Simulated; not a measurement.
# Fe2O6La2, r2SCAN: a self-consistent calculation at fixed positions

Program: an electronic-structure code (development build), plane waves with its own PAW datasets. The cell matches entry 1542144 of the Crystallography Open Database, at 1.011 times its volume per atom.

## Input

Lengths are in Å, energies in eV and positions fractional. Keys for the starting density, mixing and convergence are left out.

```yaml
crystal:
  lattice:
    - [7.80933018, 0.0, 0.0]
    - [0.0, 3.90466509, 0.0]
    - [0.0, 0.0, 3.90466509]
  atoms:
    - { symbol: Fe, position: [0.25, 0.5, 0.5], spin: 4.0 }
    - { symbol: Fe, position: [0.75, 0.5, 0.5], spin: -4.0 }
    - { symbol: O, position: [0.25, 0.5, 0.0] }
    - { symbol: O, position: [0.75, 0.5, 0.0] }
    - { symbol: O, position: [0.0, 0.5, 0.5] }
    - { symbol: O, position: [0.5, 0.5, 0.5] }
    - { symbol: O, position: [0.25, 0.0, 0.5] }
    - { symbol: O, position: [0.75, 0.0, 0.5] }
    - { symbol: La, position: [0.0, 0.0, 0.0] }
    - { symbol: La, position: [0.5, 0.0, 0.0] }
kpoints:
  mp_grid: { grid: [3, 5, 5], shift: [0.0, 0.0, 0.0] }
magnetization:
  spin_polarized: true
scf:
  occupations: { method: fermi_dirac }
hamiltonian:
  pseudopotentials: { kind: paw }
  xc: r2scan
basis:
  ecutwfc: 500
```

## Result

- Free energy: -24923.8625 eV per cell, -2492.3862 eV per atom (its zero depends on the PAW datasets)
- Energy extrapolated to zero smearing: -24923.8380 eV per cell
- Valence electrons: 90
- k-points at the start of the run: 12
- Spin: collinear
- Total spin moment of the cell: about 0.0 μB

Electrons near each atom are the smooth valence density's integral over a sphere (radii in Å: Fe 1.40, O 0.95, La 1.40). The spheres may overlap, only waves up to 11 Å⁻¹ are summed, and the values aren't ionic charges. The spin moments are the program's own, from other spheres that don't overlap.

| Atom | Electrons | Spin moment, μB |
|---|---|---|
| Fe 1 | 16.43 | 3.66 |
| Fe 2 | 16.43 | -3.66 |
| O 3 | 5.75 | 0.16 |
| O 4 | 5.75 | -0.16 |
| O 5 | 5.76 | 0.00 |
| O 6 | 5.76 | 0.00 |
| O 7 | 5.75 | 0.16 |
| O 8 | 5.75 | -0.16 |
| La 9 | 8.04 | 0.00 |
| La 10 | 8.04 | 0.00 |

Long-wave Fourier components of the smooth valence density, as the integral over the cell of the density times exp(-iG·r), in electrons:

| h k l | d, Å | Re | Im |
|---|---|---|---|
| 0 0 1 | 3.905 | -24.3 | 0.00 |
| 0 1 0 | 3.905 | -24.3 | 0.00 |
| 2 0 0 | 3.905 | -24.2 | 0.00 |
| 0 1 1 | 2.761 | 19.6 | 0.00 |
| 0 1 -1 | 2.761 | 19.6 | 0.00 |
| 2 0 1 | 2.761 | 19.6 | 0.00 |
| 2 0 -1 | 2.761 | 19.6 | 0.00 |
| 2 1 0 | 2.761 | 19.6 | 0.00 |
| 2 -1 0 | 2.761 | 19.6 | 0.00 |
| 2 1 1 | 2.254 | 7.03 | 0.00 |
| 2 1 -1 | 2.254 | 7.03 | 0.00 |
| 2 -1 1 | 2.254 | 7.03 | 0.00 |
| 2 -1 -1 | 2.254 | 7.03 | 0.00 |
| 0 0 2 | 1.952 | 36.5 | 0.00 |

This state isn't known to be the ground state.
